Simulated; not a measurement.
# Sr4, r2SCAN: a self-consistent calculation at fixed positions

Program: an electronic-structure code (development build), plane waves with its own PAW datasets. The cell is a known structure type with other elements put in, at an estimated volume. It was generated, and needn't be a real material.

## Input

Lengths are in Å, energies in eV and positions fractional. Keys for the starting density, mixing and convergence are left out.

```yaml
crystal:
  lattice:
    - [1.834137, 3.176818, 0.0]
    - [-1.834137, 3.176818, 0.0]
    - [0.0, 0.0, 11.787869]
  atoms:
    - { symbol: Sr, position: [0.0, 0.0, 0.0] }
    - { symbol: Sr, position: [0.0, 0.0, 0.5] }
    - { symbol: Sr, position: [0.3333, 0.3334, 0.25] }
    - { symbol: Sr, position: [0.6666, 0.6667, 0.75] }
kpoints:
  mp_grid: { grid: [6, 6, 2], shift: [0.0, 0.0, 0.0] }
magnetization:
  spin_polarized: false
scf:
  occupations: { method: fermi_dirac, width: 0.0155 }
  lower_state_search: "off"
hamiltonian:
  pseudopotentials: { kind: paw }
  xc: r2scan
basis:
  ecutwfc: 500
```

## Result

- Free energy: -14217.9067 eV per cell, -3554.4767 eV per atom (its zero depends on the PAW datasets)
- Energy extrapolated to zero smearing: -14217.9025 eV per cell
- Valence electrons: 40
- k-points at the start of the run: 26
- Spin: not polarised

Electrons near each atom are the smooth valence density's integral over a sphere (radii in Å: Sr 1.40). The spheres may overlap, only waves up to 11 Å⁻¹ are summed, and the values aren't ionic charges.

| Atom | Electrons |
|---|---|
| Sr 1 | 8.14 |
| Sr 2 | 8.14 |
| Sr 3 | 8.15 |
| Sr 4 | 8.15 |

Long-wave Fourier components of the smooth valence density, as its integral over the cell times exp(-iG·r), in electrons:

| h k l | d, Å | Re | Im |
|---|---|---|---|
| 0 1 0 | 3.177 | 4.72 | 0.00 |
| 1 0 0 | 3.177 | 4.72 | 0.00 |
| 1 1 0 | 3.177 | 4.72 | 0.00 |
| 0 1 1 | 3.067 | -7.96 | 0.00 |
| 0 1 -1 | 3.067 | 7.96 | 0.00 |
| 1 0 1 | 3.067 | -7.96 | 0.00 |
| 1 0 -1 | 3.067 | 7.96 | 0.00 |
| 1 1 1 | 3.067 | 7.96 | 0.00 |
| 1 1 -1 | 3.067 | -7.96 | 0.00 |
| 0 0 4 | 2.947 | 17.7 | 0.00 |
| 0 1 2 | 2.796 | 12.7 | 0.00 |
| 0 1 -2 | 2.796 | 12.7 | 0.00 |
| 1 0 2 | 2.796 | 12.7 | 0.00 |
| 1 0 -2 | 2.796 | 12.7 | 0.00 |

This state isn't known to be the ground state.
